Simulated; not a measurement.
# S2Ho2F2, a composed functional: a self-consistent calculation at fixed positions

Program: an electronic-structure code (development build), plane waves with its own PAW datasets. The cell is a known structure type with other elements put in, at an estimated volume. It was generated, and needn't be a real material.

## Input

Lengths are in Å, energies in eV and positions fractional. Keys for the starting density, mixing and convergence are left out.

```yaml
crystal:
  lattice:
    - [3.89015, 0.0, 0.0]
    - [0.0, 3.89015, 0.0]
    - [0.0, 0.0, 6.805821]
  atoms:
    - { symbol: S, position: [0.25, 0.25, 0.6485] }
    - { symbol: S, position: [0.75, 0.75, 0.3515] }
    - { symbol: Ho, position: [0.25, 0.25, 0.231], spin: 4.0 }
    - { symbol: Ho, position: [0.75, 0.75, 0.769], spin: 4.0 }
    - { symbol: F, position: [0.75, 0.25, 0.0] }
    - { symbol: F, position: [0.25, 0.75, 0.0] }
kpoints:
  mp_grid: { grid: [5, 5, 3], shift: [0, 0, 0] }
magnetization:
  spin_polarized: true
scf:
  occupations: { method: gaussian, width: 0.1575 }
hamiltonian:
  pseudopotentials: { kind: paw }
  xc: { exchange: pbe, correlation: pbe, exx: { coeff: 0.434 } }
basis:
  ecutwfc: 420
```

## Result

- Free energy: -26072.0619 eV per cell, -4345.3436 eV per atom (its zero depends on the PAW datasets)
- Energy extrapolated to zero smearing: -26072.0619 eV per cell
- Valence electrons: 68
- k-points at the start of the run: 12
- Spin: collinear
- Total spin moment of the cell: about 8.0 μB

Electrons near each atom are the smooth valence density's integral over a sphere (radii in Å: S 1.32, Ho 1.40, F 0.96). The spheres may overlap, only waves up to 11 Å⁻¹ are summed, and the values aren't ionic charges. The spin moments are the program's own, from other spheres that don't overlap.

| Atom | Electrons | Spin moment, μB |
|---|---|---|
| S 1 | 5.46 | -0.02 |
| S 2 | 5.46 | -0.02 |
| Ho 3 | 18.50 | 4.00 |
| Ho 4 | 18.50 | 4.00 |
| F 5 | 6.78 | 0.00 |
| F 6 | 6.78 | 0.00 |

Long-wave Fourier components of the smooth valence density, as its integral over the cell times exp(-iG·r), in electrons:

| h k l | d, Å | Re | Im |
|---|---|---|---|
| 0 0 1 | 6.806 | 11.6 | 0.00 |
| 0 0 2 | 3.403 | -18.3 | 0.00 |
| 0 1 1 | 3.377 | -23.2 | 0.00 |
| 0 1 -1 | 3.377 | 23.2 | 0.00 |
| 1 0 1 | 3.377 | -23.2 | 0.00 |
| 1 0 -1 | 3.377 | 23.2 | 0.00 |
| 1 1 0 | 2.751 | -19.1 | 0.00 |
| 1 -1 0 | 2.751 | 19.1 | 0.00 |
| 0 1 2 | 2.561 | -9.27 | 0.00 |
| 0 1 -2 | 2.561 | 9.27 | 0.00 |
| 1 0 2 | 2.561 | -9.27 | 0.00 |
| 1 0 -2 | 2.561 | 9.27 | 0.00 |
| 1 1 1 | 2.550 | 9.49 | 0.00 |
| 1 1 -1 | 2.550 | 9.49 | 0.00 |

This state isn't known to be the ground state. An open f shell has many self-consistent states, and a run often ends in a higher one.
